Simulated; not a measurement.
# Si6P4Li6, revPBE: a self-consistent calculation at fixed positions

Program: an electronic-structure code (development build), plane waves with its own PAW datasets. The cell is a known structure type with other elements put in, then strained and with its atoms displaced. It was generated, and needn't be a real material.

## Input

Lengths are in Å, energies in eV and positions fractional. Keys for the starting density, mixing and convergence are left out.

```yaml
crystal:
  lattice:
    - [5.957168, -0.037409, 0.025731]
    - [-0.037409, 5.953248, -0.206063]
    - [0.026195, -0.209773, 6.000812]
  atoms:
    - { symbol: Si, position: [0.229328, 0.232283, 0.268404] }
    - { symbol: Si, position: [0.233275, 0.213216, 0.755331] }
    - { symbol: Si, position: [0.791495, 0.752328, 0.747946] }
    - { symbol: Si, position: [0.749086, 0.75116, 0.267743] }
    - { symbol: P, position: [0.990764, 0.98553, 0.021423] }
    - { symbol: P, position: [0.491712, 0.002011, 0.488109] }
    - { symbol: P, position: [0.507566, 0.514059, 0.001702] }
    - { symbol: P, position: [0.016982, 0.492505, 0.519383] }
    - { symbol: Li, position: [0.997391, 0.98715, 0.491585] }
    - { symbol: Li, position: [0.496414, 0.980794, 0.027199] }
    - { symbol: Li, position: [0.507957, 0.504577, 0.519588] }
    - { symbol: Li, position: [0.993625, 0.502082, 0.003898] }
    - { symbol: Si, position: [0.26164, 0.743461, 0.255887] }
    - { symbol: Si, position: [0.77461, 0.264466, 0.757275] }
    - { symbol: Li, position: [0.76202, 0.266579, 0.216427] }
    - { symbol: Li, position: [0.254514, 0.727972, 0.742927] }
kpoints:
  mp_grid: { grid: [3, 3, 3], shift: [0.5, 0.0, 0.5] }
magnetization:
  spin_polarized: false
scf:
  occupations: { method: gaussian, width: 0.1326 }
  lower_state_search: "off"
hamiltonian:
  pseudopotentials: { kind: paw }
  xc: revpbe
basis:
  ecutwfc: 420
```

## Result

- Free energy: -8088.0000 eV per cell, -505.5000 eV per atom (its zero depends on the PAW datasets)
- Energy extrapolated to zero smearing: -8087.9659 eV per cell
- Valence electrons: 62
- k-points at the start of the run: 14
- Spin: not polarised

Electrons near each atom are the smooth valence density's integral over a sphere (radii in Å: Si 1.40, P 1.39, Li 1.40). The spheres may overlap, only waves up to 11 Å⁻¹ are summed, and the values aren't ionic charges.

| Atom | Electrons |
|---|---|
| Si 1 | 3.38 |
| Si 2 | 3.30 |
| Si 3 | 3.41 |
| Si 4 | 3.41 |
| P 5 | 4.69 |
| P 6 | 4.61 |
| P 7 | 4.53 |
| P 8 | 4.71 |
| Li 9 | 3.37 |
| Li 10 | 3.06 |
| Li 11 | 3.00 |
| Li 12 | 3.22 |
| Si 13 | 3.43 |
| Si 14 | 3.34 |
| Li 15 | 2.99 |
| Li 16 | 3.03 |

Long-wave Fourier components of the smooth valence density, as its integral over the cell times exp(-iG·r), in electrons:

| h k l | d, Å | Re | Im |
|---|---|---|---|
| 0 0 1 | 5.990 | -0.19 | -0.59 |
| 1 0 0 | 5.957 | 1.83 | -0.07 |
| 0 1 0 | 5.942 | 0.04 | 1.17 |
| 0 1 -1 | 4.373 | -0.25 | 1.52 |
| 1 0 1 | 4.241 | 0.27 | 2.26 |
| 1 -1 0 | 4.233 | -0.20 | 0.18 |
| 1 0 -1 | 4.207 | -0.28 | 0.41 |
| 1 1 0 | 4.182 | 0.38 | -1.59 |
| 0 1 1 | 4.079 | -0.40 | -1.68 |
| 1 -1 1 | 3.550 | 0.93 | 0.03 |
| 1 1 -1 | 3.500 | 2.40 | -0.69 |
| 1 -1 -1 | 3.370 | -0.08 | 0.00 |
| 1 1 1 | 3.361 | 0.92 | -0.29 |
| 0 0 2 | 2.995 | 4.33 | -1.92 |

This state isn't known to be the ground state.
